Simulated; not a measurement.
# Er2N2O8, r2SCAN: a self-consistent calculation at fixed positions

Program: an electronic-structure code (development build), plane waves with its own PAW datasets. The cell is a known structure type with other elements put in, at an estimated volume. It was generated, and needn't be a real material.

## Input

Lengths are in Å, energies in eV and positions fractional. Keys for the starting density, mixing and convergence are left out.

```yaml
crystal:
  lattice:
    - [0.0, 4.877267, 0.0]
    - [4.877267, 0.0, 0.0]
    - [2.438634, 2.438634, -5.43148]
  atoms:
    - { symbol: Er, position: [0.875, 0.625, 0.75] }
    - { symbol: Er, position: [0.125, 0.375, 0.25] }
    - { symbol: "N", position: [0.375, 0.125, 0.75] }
    - { symbol: "N", position: [0.625, 0.875, 0.25] }
    - { symbol: O, position: [0.7104, 0.3514, 0.5892] }
    - { symbol: O, position: [0.8514, 0.7004, 0.0892] }
    - { symbol: O, position: [0.2004, 0.0594, 0.5892] }
    - { symbol: O, position: [0.5594, 0.2104, 0.0892] }
    - { symbol: O, position: [0.2896, 0.6486, 0.4108] }
    - { symbol: O, position: [0.1486, 0.2996, 0.9108] }
    - { symbol: O, position: [0.7996, 0.9406, 0.4108] }
    - { symbol: O, position: [0.4406, 0.7896, 0.9108] }
kpoints:
  mp_grid: { grid: [4, 4, 4], shift: [0.0, 0.0, 0.5] }
magnetization:
  spin_polarized: false
scf:
  occupations: { method: fermi_dirac }
  lower_state_search: standard
hamiltonian:
  pseudopotentials: { kind: paw }
  xc: r2scan
total_charge: 1
basis:
  ecutwfc: 500
```

## Result

- Free energy: -29506.2839 eV per cell, -2458.8570 eV per atom (its zero depends on the PAW datasets)
- Energy extrapolated to zero smearing: -29505.9219 eV per cell
- Valence electrons: 101
- k-points at the start of the run: 32 (the crystal's symmetry wasn't imposed)
- Spin: not polarised

Electrons near each atom are the smooth valence density's integral over a sphere (radii in Å: Er 1.40, N 1.02, O 0.95). The spheres may overlap, only waves up to 11 Å⁻¹ are summed, and the values aren't ionic charges.

| Atom | Electrons |
|---|---|
| Er 1 | 19.94 |
| Er 2 | 19.94 |
| N 3 | 4.41 |
| N 4 | 4.41 |
| O 5 | 5.49 |
| O 6 | 5.49 |
| O 7 | 5.49 |
| O 8 | 5.49 |
| O 9 | 5.49 |
| O 10 | 5.49 |
| O 11 | 5.49 |
| O 12 | 5.49 |

Long-wave Fourier components of the smooth valence density, as its integral over the cell times exp(-iG·r), in electrons:

| h k l | d, Å | Re | Im |
|---|---|---|---|
| 0 1 1 | 4.449 | -16.4 | 0.00 |
| 1 0 1 | 4.449 | -16.4 | 0.00 |
| 0 1 0 | 4.449 | -16.4 | 0.00 |
| 1 0 0 | 4.449 | 16.4 | 0.00 |
| 1 1 2 | 2.911 | 33.3 | 0.00 |
| 1 -1 1 | 2.911 | 33.3 | 0.00 |
| 1 -1 -1 | 2.911 | -33.3 | 0.00 |
| 1 1 0 | 2.911 | -33.3 | 0.00 |
| 0 1 2 | 2.907 | 8.04 | 0.00 |
| 1 0 2 | 2.907 | -8.05 | 0.00 |
| 0 1 -1 | 2.907 | 8.04 | 0.00 |
| 1 0 -1 | 2.907 | 8.05 | 0.00 |
| 0 0 2 | 2.716 | -18.0 | 0.00 |
| 0 2 1 | 2.439 | 10.6 | 0.00 |

This state isn't known to be the ground state.
